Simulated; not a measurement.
# CeCuGa3, PBE +U: a self-consistent calculation at fixed positions

Program: an electronic-structure code (development build), plane waves with its own PAW datasets. The cell matches entry 4344612 of the Crystallography Open Database, at 0.998 times its volume per atom.

## Input

Lengths are in Å, energies in eV and positions fractional. Keys for the starting density, mixing and convergence are left out.

```yaml
crystal:
  lattice:
    - [-2.12260835, 2.12260835, 5.21432154]
    - [2.12260835, -2.12260835, 5.21432154]
    - [2.12260835, 2.12260835, -5.21432154]
  atoms:
    - { symbol: Ce, position: [0.1365, 0.1365, 0.0], spin: 1.0 }
    - { symbol: Cu, position: [0.5221, 0.5221, 0.0], spin: 1.0 }
    - { symbol: Ga, position: [0.8858, 0.3858, 0.5], spin: 0.0 }
    - { symbol: Ga, position: [0.3858, 0.8858, 0.5], spin: 0.0 }
    - { symbol: Ga, position: [0.7504, 0.7504, 0.0], spin: 0.0 }
kpoints:
  mp_grid: { grid: [5, 5, 6], shift: [0.5, 0.5, 0.0] }
magnetization:
  spin_polarized: true
scf:
  occupations: { method: fermi_dirac }
hamiltonian:
  pseudopotentials: { kind: paw }
  xc: pbe
  hubbard:
    projectors: all-electron-ortho-atomic
    sites:
      - { species: Ce, l: f, u: 4.31, j: 0.89 }
      - { species: Cu, l: d, u: 3.66, j: 0.88 }
basis:
  ecutwfc: 420
```

## Result

- Free energy: -24551.2942 eV per cell, -4910.2588 eV per atom (its zero depends on the PAW datasets)
- Energy extrapolated to zero smearing: -24551.2630 eV per cell
- Valence electrons: 70
- k-points at the start of the run: 48
- Spin: collinear
- Total spin moment of the cell: about 1.1 μB

Electrons near each atom are the smooth valence density's integral over a sphere (radii in Å: Ce 1.40, Cu 1.40, Ga 1.40). The spheres may overlap, only waves up to 11 Å⁻¹ are summed, and the values aren't ionic charges. The spin moments are the program's own, from other spheres that don't overlap.

| Atom | Electrons | Spin moment, μB |
|---|---|---|
| Ce 1 | 9.26 | 1.01 |
| Cu 2 | 18.79 | 0.00 |
| Ga 3 | 12.17 | 0.00 |
| Ga 4 | 12.17 | 0.00 |
| Ga 5 | 12.38 | 0.00 |

Long-wave Fourier components of the smooth valence density, as its integral over the cell times exp(-iG·r), in electrons:

| h k l | d, Å | Re | Im |
|---|---|---|---|
| 1 1 -1 | 5.214 | 7.16 | 9.33 |
| 0 1 0 | 3.932 | -11.7 | 7.59 |
| 0 1 -1 | 3.932 | -11.7 | 7.59 |
| 1 0 0 | 3.932 | -11.7 | 7.59 |
| 1 0 -1 | 3.932 | -11.7 | 7.59 |
| 0 0 1 | 3.002 | 9.98 | 0.00 |
| 1 -1 0 | 3.002 | 9.97 | 0.00 |
| 2 1 -2 | 2.690 | -15.8 | -4.93 |
| 1 2 -2 | 2.690 | -15.8 | -4.93 |
| 1 2 -1 | 2.690 | -15.8 | -4.93 |
| 2 1 -1 | 2.690 | -15.8 | -4.93 |
| 2 2 -2 | 2.607 | 0.54 | -1.81 |
| 0 2 -1 | 2.602 | 1.92 | -23.6 |
| 1 1 0 | 2.602 | 1.93 | -23.6 |

This state isn't known to be the ground state. An open f shell has many self-consistent states, and a run often ends in a higher one.
